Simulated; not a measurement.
# Cd4As3Na, HSE06: a self-consistent calculation at fixed positions

Program: an electronic-structure code (development build), plane waves with its own PAW datasets. The cell is a crystal's, with a point defect. It was generated, and needn't be a real material.

## Input

Lengths are in Å, energies in eV and positions fractional. Keys for the starting density, mixing and convergence are left out.

```yaml
crystal:
  lattice:
    - [2.269918, 3.617293, -0.087051]
    - [-2.045246, 3.487578, -0.047822]
    - [-0.179906, -2.576747, 11.412293]
  atoms:
    - { symbol: Cd, position: [0.074059, 0.144981, 0.260455] }
    - { symbol: Cd, position: [0.875797, 0.950054, 0.727732] }
    - { symbol: Cd, position: [0.309397, 0.263783, 0.905738] }
    - { symbol: Cd, position: [0.646837, 0.805159, 0.124358] }
    - { symbol: As, position: [0.222503, 0.218367, 0.695296] }
    - { symbol: As, position: [0.784908, 0.876701, 0.325776] }
    - { symbol: As, position: [0.018331, 0.027467, 0.005891] }
    - { symbol: Na, position: [0.515092, 0.42491, 0.486211] }
kpoints:
  mp_grid: { grid: [3, 3, 1], shift: [0, 0, 0] }
magnetization:
  spin_polarized: false
scf:
  occupations: { method: fermi_dirac }
hamiltonian:
  pseudopotentials: { kind: paw }
  xc: hse06
basis:
  ecutwfc: 420
```

## Result

The hybrid ran on the mesh above. Its free energy and density were then corrected to a 5×5×2 mesh, by adding the change that a PBE run showed between the two meshes.

- Free energy: -49089.8846 eV per cell, -6136.2356 eV per atom (its zero depends on the PAW datasets)
- Valence electrons: 134
- k-points at the start of the run: 5
- Spin: not polarised

Electrons near each atom are the smooth valence density's integral over a sphere (radii in Å: Cd 1.40, As 1.40, Na 1.40). The spheres may overlap, only waves up to 11 Å⁻¹ are summed, and the values aren't ionic charges.

| Atom | Electrons |
|---|---|
| Cd 1 | 19.06 |
| Cd 2 | 19.04 |
| Cd 3 | 18.97 |
| Cd 4 | 19.01 |
| As 5 | 14.51 |
| As 6 | 14.58 |
| As 7 | 14.31 |
| Na 8 | 8.26 |

Long-wave Fourier components of the smooth valence density, as its integral over the cell times exp(-iG·r), in electrons:

| h k l | d, Å | Re | Im |
|---|---|---|---|
| 0 0 1 | 11.360 | 20.1 | -3.48 |
| 0 0 2 | 5.680 | -24.6 | -1.04 |
| 0 0 3 | 3.787 | 21.5 | -2.41 |
| 1 0 0 | 3.749 | 18.6 | 1.05 |
| 1 0 -1 | 3.723 | -16.5 | -7.88 |
| 0 1 0 | 3.565 | 42.0 | -16.3 |
| 1 1 -1 | 3.540 | 10.1 | -8.22 |
| 0 1 -1 | 3.513 | -5.98 | 3.45 |
| 1 1 0 | 3.446 | -16.5 | 5.63 |
| 1 0 1 | 3.417 | 22.0 | -6.88 |
| 1 0 -2 | 3.359 | -35.4 | -8.21 |
| 1 1 -2 | 3.317 | 29.1 | -1.17 |
| 0 1 1 | 3.300 | 30.4 | -4.86 |
| 0 1 -2 | 3.180 | -39.8 | 5.91 |

This state isn't known to be the ground state.
